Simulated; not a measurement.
# Bi2Cl3BrCu2S2, a composed functional: a self-consistent calculation at fixed positions

Program: an electronic-structure code (development build), plane waves with its own PAW datasets. The cell is a crystal's, with a point defect. It was generated, and needn't be a real material.

## Input

Lengths are in Å, energies in eV and positions fractional. Keys for the starting density, mixing and convergence are left out.

```yaml
crystal:
  lattice:
    - [3.970929, -0.004739, -0.012416]
    - [1.993097, -6.319565, -0.056991]
    - [0.026894, -0.06829, -8.841238]
  atoms:
    - { symbol: Bi, position: [0.265416, 0.388823, 0.757874] }
    - { symbol: Bi, position: [0.721151, 0.560168, 0.244945] }
    - { symbol: Cl, position: [0.340233, 0.299347, 0.450272] }
    - { symbol: Cl, position: [0.589498, 0.7069, 0.947085] }
    - { symbol: Cl, position: [0.670372, 0.721695, 0.555699] }
    - { symbol: Br, position: [0.336365, 0.276661, 0.061079] }
    - { symbol: Cu, position: [0.993909, 0.024681, 0.504502] }
    - { symbol: Cu, position: [0.006705, 0.012821, 0.010279] }
    - { symbol: S, position: [0.93897, 0.144163, 0.727381] }
    - { symbol: S, position: [0.050611, 0.881116, 0.263634] }
kpoints:
  mp_grid: { grid: [5, 3, 2], shift: [0.0, 0.0, 0.5] }
magnetization:
  spin_polarized: false
scf:
  occupations: { method: fermi_dirac }
  lower_state_search: "off"
hamiltonian:
  pseudopotentials: { kind: paw }
  xc: { exchange: { rpbe: 0.76, slater: 0.24 }, correlation: pbe }
total_charge: -1
basis:
  ecutwfc: 420
```

## Result

- Free energy: -45575.9038 eV per cell, -4557.5904 eV per atom (its zero depends on the PAW datasets)
- Energy extrapolated to zero smearing: -45575.8448 eV per cell
- Valence electrons: 109
- k-points at the start of the run: 15
- Spin: not polarised

Electrons near each atom are the smooth valence density's integral over a sphere (radii in Å: Bi 1.40, Cl 1.28, Br 1.40, Cu 1.40, S 1.32). The spheres may overlap, only waves up to 11 Å⁻¹ are summed, and the values aren't ionic charges.

| Atom | Electrons |
|---|---|
| Bi 1 | 12.87 |
| Bi 2 | 12.62 |
| Cl 3 | 6.23 |
| Cl 4 | 6.22 |
| Cl 5 | 6.20 |
| Br 6 | 6.19 |
| Cu 7 | 18.60 |
| Cu 8 | 18.34 |
| S 9 | 5.60 |
| S 10 | 5.32 |

Long-wave Fourier components of the smooth valence density, as its integral over the cell times exp(-iG·r), in electrons:

| h k l | d, Å | Re | Im |
|---|---|---|---|
| 0 0 1 | 8.840 | -0.48 | -0.72 |
| 0 1 0 | 6.317 | 15.2 | -7.68 |
| 0 1 1 | 5.178 | 10.2 | 2.18 |
| 0 1 -1 | 5.102 | -12.1 | 0.81 |
| 0 0 2 | 4.420 | 19.1 | -3.55 |
| 1 1 0 | 3.791 | 19.8 | -6.70 |
| 1 0 0 | 3.786 | 25.3 | -0.81 |
| 0 1 2 | 3.649 | 38.6 | -4.09 |
| 0 1 -2 | 3.595 | 39.6 | 3.50 |
| 1 1 1 | 3.497 | -8.26 | -5.86 |
| 1 0 1 | 3.481 | 9.45 | -2.72 |
| 1 0 -1 | 3.478 | -13.1 | -1.96 |
| 1 1 -1 | 3.471 | 10.2 | 1.64 |
| 0 2 0 | 3.158 | 23.1 | -4.50 |

This state isn't known to be the ground state.
